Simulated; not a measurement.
# Cu4Nb4Se8, r2SCAN: a self-consistent calculation at fixed positions

Program: an electronic-structure code (development build), plane waves with its own PAW datasets. The cell is a known structure type with other elements put in, then strained and with its atoms displaced. It was generated, and needn't be a real material.

## Input

Lengths are in Å, energies in eV and positions fractional. Keys for the starting density, mixing and convergence are left out.

```yaml
crystal:
  lattice:
    - [6.400061, -0.05737, -0.131395]
    - [-0.063887, 7.063544, -0.068142]
    - [-0.986937, -0.056992, 6.622478]
  atoms:
    - { symbol: Cu, position: [0.071849, 0.663485, 0.042845] }
    - { symbol: Cu, position: [0.901691, 0.176788, 0.441605] }
    - { symbol: Cu, position: [0.910387, 0.325585, 0.966849] }
    - { symbol: Cu, position: [0.083821, 0.845462, 0.538877] }
    - { symbol: Nb, position: [0.338258, 0.038329, 0.214639] }
    - { symbol: Nb, position: [0.683494, 0.554509, 0.323932] }
    - { symbol: Nb, position: [0.702382, 0.94813, 0.831517] }
    - { symbol: Nb, position: [0.298722, 0.450842, 0.707747] }
    - { symbol: Se, position: [0.102435, 0.38999, 0.254675] }
    - { symbol: Se, position: [0.931155, 0.920825, 0.226319] }
    - { symbol: Se, position: [0.921354, 0.584207, 0.710279] }
    - { symbol: Se, position: [0.108261, 0.114546, 0.784688] }
    - { symbol: Se, position: [0.599384, 0.274631, 0.994399] }
    - { symbol: Se, position: [0.423746, 0.789605, 0.496079] }
    - { symbol: Se, position: [0.423653, 0.721167, 0.010433] }
    - { symbol: Se, position: [0.587762, 0.221538, 0.470749] }
kpoints:
  mp_grid: { grid: [3, 3, 3], shift: [0.0, 0.5, 0.5] }
magnetization:
  spin_polarized: false
scf:
  occupations: { method: fermi_dirac }
  lower_state_search: "off"
hamiltonian:
  pseudopotentials: { kind: paw }
  xc: r2scan
basis:
  ecutwfc: 500
```

## Result

- Free energy: -88606.1827 eV per cell, -5537.8864 eV per atom (its zero depends on the PAW datasets)
- Energy extrapolated to zero smearing: -88605.9596 eV per cell
- Valence electrons: 256
- k-points at the start of the run: 14
- Spin: not polarised

Electrons near each atom are the smooth valence density's integral over a sphere (radii in Å: Cu 1.40, Nb 1.40, Se 1.40). The spheres may overlap, only waves up to 11 Å⁻¹ are summed, and the values aren't ionic charges.

| Atom | Electrons |
|---|---|
| Cu 1 | 18.84 |
| Cu 2 | 19.09 |
| Cu 3 | 19.37 |
| Cu 4 | 18.88 |
| Nb 5 | 11.24 |
| Nb 6 | 11.06 |
| Nb 7 | 11.02 |
| Nb 8 | 11.05 |
| Se 9 | 15.37 |
| Se 10 | 15.35 |
| Se 11 | 15.28 |
| Se 12 | 15.24 |
| Se 13 | 15.44 |
| Se 14 | 15.28 |
| Se 15 | 15.26 |
| Se 16 | 15.52 |

Long-wave Fourier components of the smooth valence density, as its integral over the cell times exp(-iG·r), in electrons:

| h k l | d, Å | Re | Im |
|---|---|---|---|
| 0 1 0 | 7.062 | 2.17 | -5.55 |
| 0 0 1 | 6.600 | 2.19 | -7.61 |
| 1 0 0 | 6.310 | 42.9 | 1.61 |
| 1 0 -1 | 4.999 | 0.34 | -1.82 |
| 0 1 -1 | 4.871 | -20.3 | 2.40 |
| 0 1 1 | 4.774 | -24.2 | -7.06 |
| 1 -1 0 | 4.755 | -32.0 | 2.71 |
| 1 1 0 | 4.657 | 27.3 | -3.90 |
| 1 0 1 | 4.221 | 5.13 | 2.67 |
| 1 -1 -1 | 4.083 | -15.0 | 4.23 |
| 1 1 -1 | 4.078 | -14.4 | 8.47 |
| 1 -1 1 | 3.666 | -16.2 | 8.62 |
| 1 1 1 | 3.581 | -18.4 | -3.66 |
| 0 2 0 | 3.531 | -33.6 | 2.14 |

This state isn't known to be the ground state.
